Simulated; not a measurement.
# PtK2Cl6, r2SCAN: a self-consistent calculation at fixed positions

Program: an electronic-structure code (development build), plane waves with its own PAW datasets. The cell is a slab in vacuum. It was generated, and needn't be a real material.

## Input

Lengths are in Å, energies in eV and positions fractional. Keys for the starting density, mixing and convergence are left out.

```yaml
crystal:
  lattice:
    - [6.717661, 0.0, 0.0]
    - [3.333465, 5.761042, 0.0]
    - [0.0, 0.0, 15.684029]
  atoms:
    - { symbol: Pt, position: [0.173972, 0.197532, 0.186034] }
    - { symbol: K, position: [0.486933, 0.520397, 0.259232] }
    - { symbol: K, position: [0.848776, 0.810614, 0.095244] }
    - { symbol: Cl, position: [0.036207, 0.486002, 0.257579] }
    - { symbol: Cl, position: [0.49197, 0.994752, 0.260868] }
    - { symbol: Cl, position: [0.339105, 0.852771, 0.100533] }
    - { symbol: Cl, position: [0.849372, 0.305649, 0.087848] }
    - { symbol: Cl, position: [0.343037, 0.304562, 0.086683] }
    - { symbol: Cl, position: [0.032407, 0.035482, 0.252035] }
kpoints:
  mp_grid: { grid: [3, 3, 1], shift: [0.0, 0.0, 0.0] }
magnetization:
  spin_polarized: false
scf:
  occupations: { method: fermi_dirac }
  lower_state_search: "off"
hamiltonian:
  pseudopotentials: { kind: paw }
  xc: r2scan
basis:
  ecutwfc: 500
```

## Result

- Free energy: -22132.6339 eV per cell, -2459.1815 eV per atom (its zero depends on the PAW datasets)
- Energy extrapolated to zero smearing: -22132.6339 eV per cell
- Valence electrons: 78
- k-points at the start of the run: 5
- Spin: not polarised

Electrons near each atom are the smooth valence density's integral over a sphere (radii in Å: Pt 1.40, K 1.40, Cl 1.28). The spheres may overlap, only waves up to 11 Å⁻¹ are summed, and the values aren't ionic charges.

| Atom | Electrons |
|---|---|
| Pt 1 | 17.93 |
| K 2 | 7.81 |
| K 3 | 7.80 |
| Cl 4 | 6.65 |
| Cl 5 | 6.34 |
| Cl 6 | 6.26 |
| Cl 7 | 6.20 |
| Cl 8 | 6.34 |
| Cl 9 | 6.59 |

Long-wave Fourier components of the smooth valence density, as its integral over the cell times exp(-iG·r), in electrons:

| h k l | d, Å | Re | Im |
|---|---|---|---|
| 0 0 1 | 15.684 | 30.0 | -61.5 |
| 0 0 2 | 7.842 | -27.6 | -34.2 |
| 1 0 0 | 5.814 | 6.69 | -16.3 |
| 1 1 0 | 5.792 | -11.6 | -13.1 |
| 0 1 0 | 5.761 | 5.74 | -14.8 |
| 1 0 1 | 5.452 | -11.0 | -9.76 |
| 1 0 -1 | 5.452 | 19.4 | 0.99 |
| 1 1 1 | 5.434 | -17.7 | 5.86 |
| 1 1 -1 | 5.434 | 6.67 | -13.3 |
| 0 1 1 | 5.408 | -9.17 | -10.1 |
| 0 1 -1 | 5.408 | 16.6 | -1.09 |
| 0 0 3 | 5.228 | -14.7 | 5.39 |
| 1 0 2 | 4.671 | -10.3 | 5.65 |
| 1 0 -2 | 4.671 | 5.69 | 18.8 |

This state isn't known to be the ground state.
